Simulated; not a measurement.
# Bi2O4ClEu, r2SCAN: a self-consistent calculation at fixed positions

Program: an electronic-structure code (development build), plane waves with its own PAW datasets. The cell matches entry 1526491 of the Crystallography Open Database, at 0.974 times its volume per atom.

## Input

Lengths are in Å, energies in eV and positions fractional. Keys for the starting density, mixing and convergence are left out.

```yaml
crystal:
  lattice:
    - [3.846747, 0.0, 0.0]
    - [0.0, 3.846747, 0.0]
    - [0.0, 0.0, 8.854615]
  atoms:
    - { symbol: Bi, position: [0.5, 0.5, 0.7172] }
    - { symbol: Bi, position: [0.5, 0.5, 0.2828] }
    - { symbol: O, position: [0.5, 0.0, 0.842] }
    - { symbol: O, position: [0.0, 0.5, 0.842] }
    - { symbol: O, position: [0.5, 0.0, 0.158] }
    - { symbol: O, position: [0.0, 0.5, 0.158] }
    - { symbol: Cl, position: [0.0, 0.0, 0.5] }
    - { symbol: Eu, position: [0.0, 0.0, 0.0] }
kpoints:
  mp_grid: { grid: [5, 5, 2], shift: [0.5, 0.5, 0.0] }
magnetization:
  spin_polarized: false
scf:
  occupations: { method: fermi_dirac }
  lower_state_search: standard
hamiltonian:
  pseudopotentials: { kind: paw }
  xc: r2scan
basis:
  ecutwfc: 500
```

## Result

- Free energy: -36959.6123 eV per cell, -4619.9515 eV per atom (its zero depends on the PAW datasets)
- Energy extrapolated to zero smearing: -36959.6109 eV per cell
- Valence electrons: 78
- k-points at the start of the run: 26 (the crystal's symmetry wasn't imposed)
- Spin: not polarised

Electrons near each atom are the smooth valence density's integral over a sphere (radii in Å: Bi 1.40, O 0.95, Cl 1.28, Eu 1.40). The spheres may overlap, only waves up to 11 Å⁻¹ are summed, and the values aren't ionic charges.

| Atom | Electrons |
|---|---|
| Bi 1 | 12.73 |
| Bi 2 | 12.73 |
| O 3 | 5.75 |
| O 4 | 5.75 |
| O 5 | 5.75 |
| O 6 | 5.75 |
| Cl 7 | 6.22 |
| Eu 8 | 14.79 |

Long-wave Fourier components of the smooth valence density, as its integral over the cell times exp(-iG·r), in electrons:

| h k l | d, Å | Re | Im |
|---|---|---|---|
| 0 0 1 | 8.855 | 16.3 | 0.00 |
| 0 0 2 | 4.427 | -10.4 | 0.00 |
| 0 1 0 | 3.847 | -3.06 | 0.00 |
| 1 0 0 | 3.847 | -3.06 | 0.00 |
| 0 1 1 | 3.528 | 10.5 | 0.00 |
| 0 1 -1 | 3.528 | 10.5 | 0.00 |
| 1 0 1 | 3.528 | 10.5 | 0.00 |
| 1 0 -1 | 3.528 | 10.5 | 0.00 |
| 0 0 3 | 2.951 | -2.77 | 0.00 |
| 0 1 2 | 2.904 | 26.5 | 0.00 |
| 0 1 -2 | 2.904 | 26.5 | 0.00 |
| 1 0 2 | 2.904 | 26.5 | 0.00 |
| 1 0 -2 | 2.904 | 26.5 | 0.00 |
| 1 1 0 | 2.720 | 8.80 | 0.00 |

This state isn't known to be the ground state.
